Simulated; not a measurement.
# La2NiO4, PBE with spin-orbit coupling: a self-consistent calculation at fixed positions

Program: an electronic-structure code (development build), plane waves with its own PAW datasets. The cell matches entry 2002186 of the Crystallography Open Database, at 0.962 times its volume per atom.

## Input

Lengths are in Å, energies in eV and positions fractional. Keys for the starting density, mixing and convergence are left out.

```yaml
crystal:
  lattice:
    - [-1.91300312, 1.91300312, 6.2597055]
    - [1.91300312, -1.91300312, 6.2597055]
    - [1.91300312, 1.91300312, -6.2597055]
  atoms:
    - { symbol: La, position: [0.3625, 0.3625, 0.0] }
    - { symbol: La, position: [0.6375, 0.6375, 0.0] }
    - { symbol: Ni, position: [0.0, 0.0, 0.0], spin: 2, spin_axis: [0.28053, 0.28053, -0.91794] }
    - { symbol: O, position: [0.5, 0.0, 0.5] }
    - { symbol: O, position: [0.0, 0.5, 0.5] }
    - { symbol: O, position: [0.1797, 0.1797, 0.0] }
    - { symbol: O, position: [0.8203, 0.8203, 0.0] }
kpoints:
  mp_grid: { grid: [5, 5, 7], shift: [0.0, 0.0, 0.5] }
magnetization:
  noncollinear: true
  spin_orbit: true
scf:
  occupations: { method: fermi_dirac, width: 0.0532 }
hamiltonian:
  pseudopotentials: { kind: paw_fr }
  xc: pbe
basis:
  ecutwfc: 420
```

## Result

- Free energy: -20628.6651 eV per cell, -2946.9522 eV per atom (its zero depends on the PAW datasets)
- Energy extrapolated to zero smearing: -20628.6572 eV per cell
- Valence electrons: 64
- k-points at the start of the run: 54
- Spin: spinor wavefunctions
- Total spin moment of the cell: about (0.0, 0.0, -1.0) μB

Electrons near each atom are the smooth valence density's integral over a sphere (radii in Å: La 1.40, Ni 1.38, O 0.95). The spheres may overlap, only waves up to 11 Å⁻¹ are summed, and the values aren't ionic charges. The spin moments are the program's own, under a smooth weight round each atom that overlaps its neighbours', so an atom can show some of a neighbour's spin and they needn't add up to the total.

| Atom | Electrons | Spin moment (x, y, z), μB |
|---|---|---|
| La 1 | 8.29 | 0.00, 0.00, 0.00 |
| La 2 | 8.29 | 0.00, 0.00, 0.00 |
| Ni 3 | 18.42 | 0.01, 0.01, -0.80 |
| O 4 | 5.75 | 0.00, 0.00, -0.09 |
| O 5 | 5.75 | 0.00, 0.00, -0.09 |
| O 6 | 5.64 | 0.00, 0.00, -0.08 |
| O 7 | 5.64 | 0.00, 0.00, -0.08 |

Long-wave Fourier components of the smooth valence density, as its integral over the cell times exp(-iG·r), in electrons:

| h k l | d, Å | Re | Im |
|---|---|---|---|
| 1 1 -1 | 6.260 | 18.2 | 0.00 |
| 0 1 0 | 3.659 | 11.9 | 0.00 |
| 0 1 -1 | 3.659 | 11.9 | 0.00 |
| 1 0 0 | 3.659 | 11.9 | 0.00 |
| 1 0 -1 | 3.659 | 11.9 | 0.00 |
| 2 2 -2 | 3.130 | 13.0 | 0.00 |
| 1 2 -2 | 2.820 | 10.9 | 0.00 |
| 1 2 -1 | 2.820 | 10.9 | 0.00 |
| 2 1 -2 | 2.820 | 10.9 | 0.00 |
| 2 1 -1 | 2.820 | 10.9 | 0.00 |
| 0 0 1 | 2.705 | 19.7 | 0.00 |
| 1 -1 0 | 2.705 | 19.7 | 0.00 |
| 0 2 -1 | 2.483 | -1.46 | 0.00 |
| 1 1 0 | 2.483 | -1.46 | 0.00 |

This state isn't known to be the ground state.
